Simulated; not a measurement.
# Sm2Pt6, r2SCAN: a self-consistent calculation at fixed positions

Program: an electronic-structure code (development build), plane waves with its own PAW datasets. The cell matches entry 2310230 of the Crystallography Open Database, at 0.981 times its volume per atom.

## Input

Lengths are in Å, energies in eV and positions fractional. Keys for the starting density, mixing and convergence are left out.

```yaml
crystal:
  lattice:
    - [8.07517094, 0.0, 0.0]
    - [0.0, 4.03758547, 0.0]
    - [0.0, 0.0, 4.03758547]
  atoms:
    - { symbol: Sm, position: [0.0, 0.0, 0.0], spin: 5.0 }
    - { symbol: Sm, position: [0.5, 0.0, 0.0], spin: 5.0 }
    - { symbol: Pt, position: [0.0, 0.5, 0.5] }
    - { symbol: Pt, position: [0.5, 0.5, 0.5] }
    - { symbol: Pt, position: [0.25, 0.0, 0.5] }
    - { symbol: Pt, position: [0.75, 0.0, 0.5] }
    - { symbol: Pt, position: [0.25, 0.5, 0.0] }
    - { symbol: Pt, position: [0.75, 0.5, 0.0] }
kpoints:
  mp_grid: { grid: [3, 5, 5], shift: [0.5, 0.0, 0.0] }
magnetization:
  spin_polarized: true
scf:
  occupations: { method: cold, width: 0.0161 }
hamiltonian:
  pseudopotentials: { kind: paw }
  xc: r2scan
basis:
  ecutwfc: 500
```

## Result

- Free energy: -91743.1356 eV per cell, -11467.8920 eV per atom (its zero depends on the PAW datasets)
- Energy extrapolated to zero smearing: -91743.1356 eV per cell
- Valence electrons: 140
- k-points at the start of the run: 38 (the crystal's symmetry wasn't imposed)
- Spin: collinear
- Total spin moment of the cell: about 10.0 μB

Electrons near each atom are the smooth valence density's integral over a sphere (radii in Å: Sm 1.40, Pt 1.40). The spheres may overlap, only waves up to 11 Å⁻¹ are summed, and the values aren't ionic charges. The spin moments are the program's own, from other spheres that don't overlap.

| Atom | Electrons | Spin moment, μB |
|---|---|---|
| Sm 1 | 14.05 | 5.09 |
| Sm 2 | 14.05 | 5.09 |
| Pt 3 | 17.16 | -0.06 |
| Pt 4 | 17.16 | -0.06 |
| Pt 5 | 17.16 | -0.07 |
| Pt 6 | 17.16 | -0.07 |
| Pt 7 | 17.16 | -0.07 |
| Pt 8 | 17.16 | -0.07 |

Long-wave Fourier components of the smooth valence density, as its integral over the cell times exp(-iG·r), in electrons:

| h k l | d, Å | Re | Im |
|---|---|---|---|
| 0 0 1 | 4.038 | -4.94 | 0.00 |
| 0 1 0 | 4.038 | -4.94 | 0.00 |
| 2 0 0 | 4.038 | -4.92 | 0.00 |
| 0 1 1 | 2.855 | -4.38 | 0.00 |
| 0 1 -1 | 2.855 | -4.37 | 0.00 |
| 2 0 1 | 2.855 | -4.35 | 0.00 |
| 2 0 -1 | 2.855 | -4.35 | 0.00 |
| 2 1 0 | 2.855 | -4.35 | 0.00 |
| 2 -1 0 | 2.855 | -4.35 | 0.00 |
| 2 1 1 | 2.331 | 61.6 | 0.00 |
| 2 1 -1 | 2.331 | 61.6 | 0.00 |
| 2 -1 1 | 2.331 | 61.6 | 0.00 |
| 2 -1 -1 | 2.331 | 61.6 | 0.00 |
| 3 0 1 | 2.240 | 0.02 | 0.00 |

This state isn't known to be the ground state. An open f shell has many self-consistent states, and a run often ends in a higher one.
